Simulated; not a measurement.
# Co2Tl4, PBE: a self-consistent calculation at fixed positions

Program: an electronic-structure code (development build), plane waves with its own PAW datasets. The cell is a known structure type with other elements put in, at an estimated volume. It was generated, and needn't be a real material.

## Input

Lengths are in Å, energies in eV and positions fractional. Keys for the starting density, mixing and convergence are left out.

```yaml
crystal:
  lattice:
    - [0.0, 5.174211, 5.174211]
    - [5.174211, 0.0, 5.174211]
    - [5.174211, 5.174211, 0.0]
  atoms:
    - { symbol: Co, position: [0.0, 0.0, 0.0] }
    - { symbol: Co, position: [0.25, 0.25, 0.25] }
    - { symbol: Tl, position: [0.625, 0.625, 0.625] }
    - { symbol: Tl, position: [0.125, 0.625, 0.625] }
    - { symbol: Tl, position: [0.625, 0.625, 0.125] }
    - { symbol: Tl, position: [0.625, 0.125, 0.625] }
kpoints:
  mp_grid: { grid: [3, 3, 3], shift: [0.0, 0.0, 0.0] }
magnetization:
  spin_polarized: false
scf:
  occupations: { method: fermi_dirac, width: 0.0113 }
  lower_state_search: "off"
hamiltonian:
  pseudopotentials: { kind: paw }
  xc: pbe
basis:
  ecutwfc: 420
```

## Result

- Free energy: -56017.4525 eV per cell, -9336.2421 eV per atom (its zero depends on the PAW datasets)
- Energy extrapolated to zero smearing: -56017.4347 eV per cell
- Valence electrons: 86
- k-points at the start of the run: 4
- Spin: not polarised

Electrons near each atom are the smooth valence density's integral over a sphere (radii in Å: Co 1.39, Tl 1.40). The spheres may overlap, only waves up to 11 Å⁻¹ are summed, and the values aren't ionic charges.

| Atom | Electrons |
|---|---|
| Co 1 | 15.76 |
| Co 2 | 15.76 |
| Tl 3 | 11.14 |
| Tl 4 | 11.14 |
| Tl 5 | 11.14 |
| Tl 6 | 11.14 |

Long-wave Fourier components of the smooth valence density, as its integral over the cell times exp(-iG·r), in electrons:

| h k l | d, Å | Re | Im |
|---|---|---|---|
| 0 0 1 | 5.975 | 0.35 | -0.35 |
| 0 1 0 | 5.975 | 0.35 | -0.35 |
| 1 0 0 | 5.975 | 0.35 | -0.35 |
| 1 1 1 | 5.975 | 0.35 | 0.35 |
| 0 1 -1 | 3.659 | 27.4 | 0.00 |
| 1 0 -1 | 3.659 | 27.4 | 0.00 |
| 1 1 2 | 3.659 | 27.4 | 0.00 |
| 1 2 1 | 3.659 | 27.4 | 0.00 |
| 1 -1 0 | 3.659 | 27.4 | 0.00 |
| 2 1 1 | 3.659 | 27.4 | 0.00 |
| 0 1 2 | 3.120 | 22.9 | 22.9 |
| 0 2 1 | 3.120 | 22.9 | 22.9 |
| 1 0 2 | 3.120 | 22.9 | 22.9 |
| 1 1 -1 | 3.120 | 22.9 | -22.9 |

This state isn't known to be the ground state.
